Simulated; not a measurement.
# TmSe, PBE +U: a self-consistent calculation at fixed positions

Program: an electronic-structure code (development build), plane waves with its own PAW datasets. The cell is a known structure type with other elements put in, then strained and with its atoms displaced. It was generated, and needn't be a real material.

## Input

Lengths are in Å, energies in eV and positions fractional. Keys for the starting density, mixing and convergence are left out.

```yaml
crystal:
  lattice:
    - [0.002721, 2.939441, 2.939005]
    - [2.946884, 0.000562, 2.941164]
    - [2.940754, 2.93547, 0.006692]
  atoms:
    - { symbol: Tm, position: [0.003488, 0.024334, 0.9529], spin: 2.0 }
    - { symbol: Se, position: [0.517858, 0.513529, 0.478871] }
kpoints:
  mp_grid: { grid: [5, 5, 5], shift: [0.0, 0.0, 0.5] }
magnetization:
  spin_polarized: true
scf:
  occupations: { method: fermi_dirac }
hamiltonian:
  pseudopotentials: { kind: paw }
  xc: pbe
  hubbard:
    projectors: all-electron-ortho-atomic
    sites: [{ species: Tm, l: f, u_eff: 3.63 }]
basis:
  ecutwfc: 420
```

## Result

- Free energy: -18384.1707 eV per cell, -9192.0853 eV per atom (its zero depends on the PAW datasets)
- Energy extrapolated to zero smearing: -18384.1606 eV per cell
- Valence electrons: 39
- k-points at the start of the run: 63
- Spin: collinear
- Total spin moment of the cell: about 1.0 μB

Electrons near each atom are the smooth valence density's integral over a sphere (radii in Å: Tm 1.40, Se 1.40). The spheres may overlap, only waves up to 11 Å⁻¹ are summed, and the values aren't ionic charges. The spin moments are the program's own, from other spheres that don't overlap.

| Atom | Electrons | Spin moment, μB |
|---|---|---|
| Tm 1 | 20.95 | 1.04 |
| Se 2 | 15.21 | -0.01 |

Eigenvalues of the Hubbard occupation matrices (spin up; spin down):

- Tm 1 4f: 0.99 0.99 0.99 1.00 1.00 1.00 1.00; 0.00 0.97 0.98 0.98 0.99 0.99 0.99

Long-wave Fourier components of the smooth valence density, as the integral over the cell of the density times exp(-iG·r), in electrons:

| h k l | d, Å | Re | Im |
|---|---|---|---|
| 1 1 1 | 3.397 | 5.02 | 2.82 |
| 0 1 0 | 3.396 | 4.96 | -1.58 |
| 1 0 0 | 3.393 | 5.19 | 0.96 |
| 0 0 1 | 3.387 | 4.49 | 3.38 |
| 0 1 1 | 2.942 | 26.3 | 2.75 |
| 1 0 1 | 2.937 | 25.9 | 4.46 |
| 1 1 0 | 2.937 | 26.0 | -4.84 |
| 1 2 1 | 2.082 | 20.2 | -1.59 |
| 1 -1 0 | 2.080 | 20.1 | 1.37 |
| 2 1 1 | 2.078 | 20.0 | -0.21 |
| 1 1 2 | 2.078 | 19.2 | 5.48 |
| 1 0 -1 | 2.075 | 19.3 | -5.75 |
| 0 1 -1 | 2.075 | 18.8 | -7.01 |
| 0 2 1 | 1.776 | 3.55 | 0.14 |

This state isn't known to be the ground state. An open f shell has many self-consistent states, and a run often ends in a higher one.
